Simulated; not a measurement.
# CuP3, HSE06: a self-consistent calculation at fixed positions

Program: an electronic-structure code (development build), plane waves with its own PAW datasets. The cell is a known structure type with other elements put in, at an estimated volume. It was generated, and needn't be a real material.

## Input

Lengths are in Å, energies in eV and positions fractional. Keys for the starting density, mixing and convergence are left out.

```yaml
crystal:
  lattice:
    - [4.647194, 0.0, 0.0]
    - [0.0, 4.647194, 0.0]
    - [0.0, 0.0, 4.647194]
  atoms:
    - { symbol: Cu, position: [0.0, 0.0, 0.0] }
    - { symbol: P, position: [0.5, 0.0, 0.0] }
    - { symbol: P, position: [0.0, 0.5, 0.0] }
    - { symbol: P, position: [0.0, 0.0, 0.5] }
kpoints:
  mp_grid: { grid: [2, 2, 2], shift: [0, 0, 0] }
magnetization:
  spin_polarized: false
scf:
  occupations: { method: fermi_dirac }
hamiltonian:
  pseudopotentials: { kind: paw }
  xc: hse06
basis:
  ecutwfc: 420
```

## Result

The hybrid ran on the mesh above. Its free energy and density were then corrected to a 4×4×4 mesh, by adding the change that a PBE run showed between the two meshes.

- Free energy: -8886.5867 eV per cell, -2221.6467 eV per atom (its zero depends on the PAW datasets)
- Valence electrons: 34
- k-points at the start of the run: 4
- Spin: not polarised

Electrons near each atom are the smooth valence density's integral over a sphere (radii in Å: Cu 1.40, P 1.39). The spheres may overlap, only waves up to 11 Å⁻¹ are summed, and the values aren't ionic charges.

| Atom | Electrons |
|---|---|
| Cu 1 | 19.18 |
| P 2 | 3.99 |
| P 3 | 3.99 |
| P 4 | 3.99 |

Long-wave Fourier components of the smooth valence density, as its integral over the cell times exp(-iG·r), in electrons:

| h k l | d, Å | Re | Im |
|---|---|---|---|
| 0 0 1 | 4.647 | 19.9 | 0.00 |
| 0 1 0 | 4.647 | 19.9 | 0.00 |
| 1 0 0 | 4.647 | 19.9 | 0.00 |
| 0 1 1 | 3.286 | 13.2 | 0.00 |
| 0 1 -1 | 3.286 | 13.2 | 0.00 |
| 1 0 1 | 3.286 | 13.2 | 0.00 |
| 1 0 -1 | 3.286 | 13.2 | 0.00 |
| 1 1 0 | 3.286 | 13.2 | 0.00 |
| 1 -1 0 | 3.286 | 13.2 | 0.00 |
| 1 1 1 | 2.683 | 10.2 | 0.00 |
| 1 1 -1 | 2.683 | 10.2 | 0.00 |
| 1 -1 1 | 2.683 | 10.2 | 0.00 |
| 1 -1 -1 | 2.683 | 10.2 | 0.00 |
| 0 0 2 | 2.324 | 14.8 | 0.00 |

This state isn't known to be the ground state.
